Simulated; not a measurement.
# SrW, a composed functional: a self-consistent calculation at fixed positions

Program: an electronic-structure code (development build), plane waves with its own PAW datasets. The cell is a known structure type with other elements put in, at an estimated volume. It was generated, and needn't be a real material.

## Input

Lengths are in Å, energies in eV and positions fractional. Keys for the starting density, mixing and convergence are left out.

```yaml
crystal:
  lattice:
    - [3.90387679, 0.0, 0.0]
    - [0.0, 3.90387679, 0.0]
    - [0.0, 0.0, 3.90387679]
  atoms:
    - { symbol: Sr, position: [0.5, 0.5, 0.5] }
    - { symbol: W, position: [0.0, 0.0, 0.0] }
kpoints:
  mp_grid: { grid: [5, 5, 5], shift: [0.5, 0.5, 0.5] }
magnetization:
  spin_polarized: false
scf:
  occupations: { method: fermi_dirac }
  lower_state_search: "off"
hamiltonian:
  pseudopotentials: { kind: paw }
  xc:
    exchange: { pbe: { weight: 1.0, kappa: 1.106, mu: 0.2273 } }
    correlation: pbe
basis:
  ecutwfc: 420
```

## Result

- Free energy: -13951.7971 eV per cell, -6975.8985 eV per atom (its zero depends on the PAW datasets)
- Energy extrapolated to zero smearing: -13951.6966 eV per cell
- Valence electrons: 24
- k-points at the start of the run: 10
- Spin: not polarised

Electrons near each atom are the smooth valence density's integral over a sphere (radii in Å: Sr 1.40, W 1.40). The spheres may overlap, only waves up to 11 Å⁻¹ are summed, and the values aren't ionic charges.

| Atom | Electrons |
|---|---|
| Sr 1 | 8.13 |
| W 2 | 11.95 |

Long-wave Fourier components of the smooth valence density, as its integral over the cell times exp(-iG·r), in electrons:

| h k l | d, Å | Re | Im |
|---|---|---|---|
| 0 0 1 | 3.904 | 3.27 | 0.00 |
| 0 1 0 | 3.904 | 3.27 | 0.00 |
| 1 0 0 | 3.904 | 3.27 | 0.00 |
| 0 1 1 | 2.760 | 10.7 | 0.00 |
| 0 1 -1 | 2.760 | 10.7 | 0.00 |
| 1 0 1 | 2.760 | 10.7 | 0.00 |
| 1 0 -1 | 2.760 | 10.7 | 0.00 |
| 1 1 0 | 2.760 | 10.7 | 0.00 |
| 1 -1 0 | 2.760 | 10.7 | 0.00 |
| 1 1 1 | 2.254 | 1.79 | 0.00 |
| 1 1 -1 | 2.254 | 1.79 | 0.00 |
| 1 -1 1 | 2.254 | 1.79 | 0.00 |
| 1 -1 -1 | 2.254 | 1.79 | 0.00 |
| 0 0 2 | 1.952 | 6.05 | 0.00 |

This state isn't known to be the ground state.
